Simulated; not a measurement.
# YB6N, r2SCAN: a self-consistent calculation at fixed positions

Program: an electronic-structure code (development build), plane waves with its own PAW datasets. The cell is a crystal's, with a point defect. It was generated, and needn't be a real material.

## Input

Lengths are in Å, energies in eV and positions fractional. Keys for the starting density, mixing and convergence are left out.

```yaml
crystal:
  lattice:
    - [4.344631, 0.004698, -0.002197]
    - [0.004698, 4.400766, 0.011512]
    - [-0.002197, 0.011512, 4.380691]
  atoms:
    - { symbol: "Y", position: [0.992085, 0.997436, 0.016315] }
    - { symbol: B, position: [0.205648, 0.520398, 0.489783] }
    - { symbol: B, position: [0.509104, 0.214554, 0.50561] }
    - { symbol: B, position: [0.804351, 0.497302, 0.496139] }
    - { symbol: B, position: [0.509951, 0.780734, 0.501766] }
    - { symbol: B, position: [0.502232, 0.486735, 0.213267] }
    - { symbol: B, position: [0.497444, 0.506114, 0.801785] }
    - { symbol: "N", position: [0.473744, 0.284856, 0.023528] }
kpoints:
  mp_grid: { grid: [4, 4, 4], shift: [0.0, 0.0, 0.5] }
magnetization:
  spin_polarized: false
scf:
  occupations: { method: fermi_dirac }
  lower_state_search: "off"
hamiltonian:
  pseudopotentials: { kind: paw }
  xc: r2scan
basis:
  ecutwfc: 500
```

## Result

- Free energy: -5181.8802 eV per cell, -647.7350 eV per atom (its zero depends on the PAW datasets)
- Energy extrapolated to zero smearing: -5181.8497 eV per cell
- Valence electrons: 34
- k-points at the start of the run: 32
- Spin: not polarised

Electrons near each atom are the smooth valence density's integral over a sphere (radii in Å: Y 1.40, B 1.15, N 1.02). The spheres may overlap, only waves up to 11 Å⁻¹ are summed, and the values aren't ionic charges.

| Atom | Electrons |
|---|---|
| Y 1 | 8.64 |
| B 2 | 3.34 |
| B 3 | 3.18 |
| B 4 | 3.35 |
| B 5 | 3.24 |
| B 6 | 4.78 |
| B 7 | 4.06 |
| N 8 | 5.69 |

Long-wave Fourier components of the smooth valence density, as its integral over the cell times exp(-iG·r), in electrons:

| h k l | d, Å | Re | Im |
|---|---|---|---|
| 0 1 0 | 4.401 | -1.16 | -3.83 |
| 0 0 1 | 4.381 | 4.08 | -1.52 |
| 1 0 0 | 4.345 | -3.97 | -0.12 |
| 0 1 1 | 3.113 | 5.66 | -3.80 |
| 0 1 -1 | 3.096 | 6.96 | -3.31 |
| 1 1 0 | 3.095 | 6.95 | 4.01 |
| 1 -1 0 | 3.088 | 7.75 | -3.16 |
| 1 0 -1 | 3.086 | 3.06 | -0.36 |
| 1 0 1 | 3.083 | 2.88 | -0.59 |
| 1 1 1 | 2.531 | 6.26 | 2.66 |
| 1 -1 -1 | 2.529 | 7.49 | -2.01 |
| 1 1 -1 | 2.524 | 5.03 | 3.67 |
| 1 -1 1 | 2.519 | 6.43 | -3.27 |
| 0 2 0 | 2.200 | 2.56 | 1.09 |

This state isn't known to be the ground state.
